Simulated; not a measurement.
# Ni4Mn2Sb2, PBEsol with spin-orbit coupling: a self-consistent calculation at fixed positions

Program: an electronic-structure code (development build), plane waves with its own PAW datasets. The cell matches entry 1538222 of the Crystallography Open Database, at 0.965 times its volume per atom.

## Input

Lengths are in Å, energies in eV and positions fractional. Keys for the starting density, mixing and convergence are left out.

```yaml
crystal:
  lattice:
    - [2.96485037, 2.96485037, 5.92970074]
    - [5.92970074, 2.96485037, 2.96485037]
    - [2.96485037, 5.92970074, 2.96485037]
  atoms:
    - { symbol: Ni, position: [0.125, 0.125, 0.125], spin: 2, spin_axis: [0.40825, 0.40825, 0.8165] }
    - { symbol: Ni, position: [0.625, 0.625, 0.625], spin: 2, spin_axis: [0.40825, 0.40825, 0.8165] }
    - { symbol: Ni, position: [0.375, 0.375, 0.375], spin: 2, spin_axis: [0.40825, 0.40825, 0.8165] }
    - { symbol: Ni, position: [0.875, 0.875, 0.875], spin: 2, spin_axis: [0.40825, 0.40825, 0.8165] }
    - { symbol: Mn, position: [0.25, 0.25, 0.25], spin: 4.5, spin_axis: [0.40825, 0.40825, 0.8165] }
    - { symbol: Mn, position: [0.75, 0.75, 0.75], spin: 4.5, spin_axis: [0.40825, 0.40825, 0.8165] }
    - { symbol: Sb, position: [0.0, 0.0, 0.0] }
    - { symbol: Sb, position: [0.5, 0.5, 0.5] }
kpoints:
  mp_grid: { grid: [5, 5, 5], shift: [0.5, 0.5, 0.5] }
magnetization:
  noncollinear: true
  spin_orbit: true
scf:
  occupations: { method: fermi_dirac }
hamiltonian:
  pseudopotentials: { kind: paw_fr }
  xc: pbesol
basis:
  ecutwfc: 420
```

## Result

- Free energy: -43780.6260 eV per cell, -5472.5782 eV per atom (its zero depends on the PAW datasets)
- Energy extrapolated to zero smearing: -43780.5533 eV per cell
- Valence electrons: 132
- k-points at the start of the run: 39
- Spin: spinor wavefunctions
- Total spin moment of the cell: about (3.1, 3.1, 6.2) μB

Electrons near each atom are the smooth valence density's integral over a sphere (radii in Å: Ni 1.38, Mn 1.40, Sb 1.40). The spheres may overlap, only waves up to 11 Å⁻¹ are summed, and the values aren't ionic charges. The spin moments are the program's own, under a smooth weight round each atom that overlaps its neighbours', so an atom can show some of a neighbour's spin and they needn't add up to the total.

| Atom | Electrons | Spin moment (x, y, z), μB |
|---|---|---|
| Ni 1 | 18.02 | 0.08, 0.08, 0.16 |
| Ni 2 | 18.02 | 0.08, 0.08, 0.16 |
| Ni 3 | 18.02 | 0.08, 0.08, 0.16 |
| Ni 4 | 18.02 | 0.08, 0.08, 0.16 |
| Mn 5 | 14.69 | 1.30, 1.30, 2.61 |
| Mn 6 | 14.69 | 1.30, 1.30, 2.61 |
| Sb 7 | 13.62 | 0.00, 0.00, 0.00 |
| Sb 8 | 13.62 | 0.00, 0.00, 0.00 |

Long-wave Fourier components of the smooth valence density, as its integral over the cell times exp(-iG·r), in electrons:

| h k l | d, Å | Re | Im |
|---|---|---|---|
| 0 1 1 | 3.424 | -2.79 | 0.00 |
| 1 0 1 | 3.424 | -2.79 | 0.00 |
| 2 2 2 | 3.424 | -2.79 | 0.00 |
| 1 1 0 | 3.424 | -2.79 | 0.00 |
| 1 1 2 | 2.965 | -16.1 | 0.00 |
| 2 1 1 | 2.965 | -16.1 | 0.00 |
| 1 2 1 | 2.965 | -16.1 | 0.00 |
| 1 -1 0 | 2.096 | 71.5 | 0.00 |
| 2 3 3 | 2.096 | 71.5 | 0.00 |
| 3 2 3 | 2.096 | 71.5 | 0.00 |
| 3 3 2 | 2.096 | 71.5 | 0.00 |
| 0 1 -1 | 2.096 | 71.5 | 0.00 |
| 1 0 -1 | 2.096 | 71.5 | 0.00 |
| 0 0 2 | 1.788 | -3.14 | 0.00 |

This state isn't known to be the ground state.
